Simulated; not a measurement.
# Tl11CsI4O4, a composed functional: a self-consistent calculation at fixed positions

Program: an electronic-structure code (development build), plane waves with its own PAW datasets. The cell is a crystal's, with a point defect. It was generated, and needn't be a real material.

## Input

Lengths are in Å, energies in eV and positions fractional. Keys for the starting density, mixing and convergence are left out.

```yaml
crystal:
  lattice:
    - [3.668597, 6.295578, 0.1054]
    - [-3.838512, 6.393678, 0.092281]
    - [0.023349, 0.203133, 13.451564]
  atoms:
    - { symbol: Tl, position: [0.183679, 0.15403, 0.130832] }
    - { symbol: Tl, position: [0.175761, 0.142549, 0.617256] }
    - { symbol: Tl, position: [0.859502, 0.321615, 0.365585] }
    - { symbol: Tl, position: [0.837579, 0.324984, 0.867771] }
    - { symbol: Tl, position: [0.649999, 0.173942, 0.106553] }
    - { symbol: Tl, position: [0.675592, 0.15497, 0.622171] }
    - { symbol: Tl, position: [0.848758, 0.819499, 0.37495] }
    - { symbol: Tl, position: [0.856068, 0.81073, 0.88798] }
    - { symbol: Tl, position: [0.168924, 0.667978, 0.130252] }
    - { symbol: Tl, position: [0.166324, 0.674135, 0.620911] }
    - { symbol: Cs, position: [0.322725, 0.855514, 0.368977] }
    - { symbol: Tl, position: [0.308753, 0.873901, 0.869361] }
    - { symbol: I, position: [0.682707, 0.67139, 0.104422] }
    - { symbol: I, position: [0.66215, 0.684426, 0.61279] }
    - { symbol: I, position: [0.310129, 0.369174, 0.364597] }
    - { symbol: I, position: [0.327586, 0.352639, 0.86024] }
    - { symbol: O, position: [0.00663, 0.995815, 0.004154] }
    - { symbol: O, position: [0.988551, 0.008609, 0.50731] }
    - { symbol: O, position: [0.004574, 0.981292, 0.245558] }
    - { symbol: O, position: [0.976523, 0.029096, 0.744284] }
kpoints:
  mp_grid: { grid: [3, 3, 2], shift: [0.0, 0.0, 0.0] }
magnetization:
  spin_polarized: false
scf:
  occupations: { method: fermi_dirac }
  lower_state_search: "off"
hamiltonian:
  pseudopotentials: { kind: paw }
  xc: { exchange: { rpbe: 0.65, rpw86: 0.35 }, correlation: pbesol }
basis:
  ecutwfc: 420
```

## Result

- Free energy: -164677.5425 eV per cell, -8233.8771 eV per atom (its zero depends on the PAW datasets)
- Energy extrapolated to zero smearing: -164677.5423 eV per cell
- Valence electrons: 244
- k-points at the start of the run: 10
- Spin: not polarised

Electrons near each atom are the smooth valence density's integral over a sphere (radii in Å: Tl 1.40, Cs 1.40, I 1.40, O 0.95). The spheres may overlap, only waves up to 11 Å⁻¹ are summed, and the values aren't ionic charges.

| Atom | Electrons |
|---|---|
| Tl 1 | 11.14 |
| Tl 2 | 11.17 |
| Tl 3 | 11.14 |
| Tl 4 | 11.15 |
| Tl 5 | 11.13 |
| Tl 6 | 11.18 |
| Tl 7 | 11.16 |
| Tl 8 | 11.15 |
| Tl 9 | 11.16 |
| Tl 10 | 11.14 |
| Cs 11 | 6.75 |
| Tl 12 | 11.15 |
| I 13 | 15.08 |
| I 14 | 15.08 |
| I 15 | 15.11 |
| I 16 | 15.08 |
| O 17 | 5.45 |
| O 18 | 5.49 |
| O 19 | 5.48 |
| O 20 | 5.46 |

Long-wave Fourier components of the smooth valence density, as its integral over the cell times exp(-iG·r), in electrons:

| h k l | d, Å | Re | Im |
|---|---|---|---|
| 0 0 1 | 13.447 | 3.29 | 2.88 |
| 0 0 2 | 6.723 | 2.63 | -5.44 |
| 0 1 0 | 6.535 | 15.5 | -0.09 |
| 1 0 0 | 6.385 | 24.2 | -1.09 |
| 1 1 0 | 6.341 | 11.1 | 5.63 |
| 0 1 1 | 5.906 | 0.48 | 5.81 |
| 0 1 -1 | 5.850 | 0.55 | -3.49 |
| 1 0 1 | 5.811 | -3.50 | -3.99 |
| 1 1 1 | 5.804 | 3.97 | 2.89 |
| 1 0 -1 | 5.726 | -2.35 | 3.70 |
| 1 1 -1 | 5.668 | -3.79 | -4.77 |
| 0 1 2 | 4.715 | 19.9 | -1.53 |
| 1 1 2 | 4.685 | -17.4 | -4.02 |
| 1 0 2 | 4.674 | 10.3 | 19.6 |

This state isn't known to be the ground state.
